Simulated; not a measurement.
# MoO6RhSr2, a composed functional: a self-consistent calculation at fixed positions

Program: an electronic-structure code (development build), plane waves with its own PAW datasets. The cell is a known structure type with other elements put in, then strained and with its atoms displaced. It was generated, and needn't be a real material.

## Input

Lengths are in Å, energies in eV and positions fractional. Keys for the starting density, mixing and convergence are left out.

```yaml
crystal:
  lattice:
    - [0.018962, 3.97631, 4.031466]
    - [4.035436, 0.028265, 4.022162]
    - [4.031183, 3.962754, 0.032518]
  atoms:
    - { symbol: Mo, position: [0.970902, 0.019885, 0.043565] }
    - { symbol: O, position: [0.756238, 0.278191, 0.21184] }
    - { symbol: O, position: [0.248732, 0.767811, 0.271709] }
    - { symbol: O, position: [0.179066, 0.777276, 0.750364] }
    - { symbol: O, position: [0.774527, 0.179452, 0.79444] }
    - { symbol: O, position: [0.285364, 0.176277, 0.737243] }
    - { symbol: O, position: [0.709078, 0.73985, 0.287968] }
    - { symbol: Rh, position: [0.564097, 0.467087, 0.458871] }
    - { symbol: Sr, position: [0.267743, 0.267866, 0.231269] }
    - { symbol: Sr, position: [0.777605, 0.771857, 0.71611] }
kpoints:
  mp_grid: { grid: [4, 4, 4], shift: [0.5, 0.5, 0.0] }
magnetization:
  spin_polarized: false
scf:
  occupations: { method: fermi_dirac, width: 0.067 }
  lower_state_search: "off"
hamiltonian:
  pseudopotentials: { kind: paw }
  xc: { exchange: r2scan, correlation: pbe }
basis:
  ecutwfc: 500
```

## Result

- Free energy: -21905.8896 eV per cell, -2190.5890 eV per atom (its zero depends on the PAW datasets)
- Energy extrapolated to zero smearing: -21905.8495 eV per cell
- Valence electrons: 87
- k-points at the start of the run: 32
- Spin: not polarised

Electrons near each atom are the smooth valence density's integral over a sphere (radii in Å: Mo 1.40, O 0.95, Rh 1.40, Sr 1.40). The spheres may overlap, only waves up to 11 Å⁻¹ are summed, and the values aren't ionic charges.

| Atom | Electrons |
|---|---|
| Mo 1 | 13.80 |
| O 2 | 6.05 |
| O 3 | 5.73 |
| O 4 | 5.65 |
| O 5 | 5.81 |
| O 6 | 5.71 |
| O 7 | 5.88 |
| Rh 8 | 17.26 |
| Sr 9 | 8.00 |
| Sr 10 | 8.10 |

Long-wave Fourier components of the smooth valence density, as its integral over the cell times exp(-iG·r), in electrons:

| h k l | d, Å | Re | Im |
|---|---|---|---|
| 1 1 1 | 4.645 | -4.86 | -2.73 |
| 1 0 0 | 4.616 | -1.03 | 7.31 |
| 0 1 0 | 4.601 | 2.16 | -2.80 |
| 0 0 1 | 4.595 | -3.51 | -5.95 |
| 0 1 1 | 4.024 | 17.3 | 3.46 |
| 1 1 0 | 4.010 | 20.3 | -0.24 |
| 1 0 1 | 3.955 | 20.0 | 2.48 |
| 1 2 1 | 2.849 | 16.9 | -4.77 |
| 1 0 -1 | 2.832 | 14.9 | -5.94 |
| 2 1 1 | 2.831 | 15.5 | -3.15 |
| 1 1 2 | 2.826 | 16.0 | 1.87 |
| 1 -1 0 | 2.816 | 15.3 | -6.91 |
| 0 1 -1 | 2.801 | 17.5 | -10.3 |
| 1 2 2 | 2.430 | -2.13 | -6.17 |

This state isn't known to be the ground state.
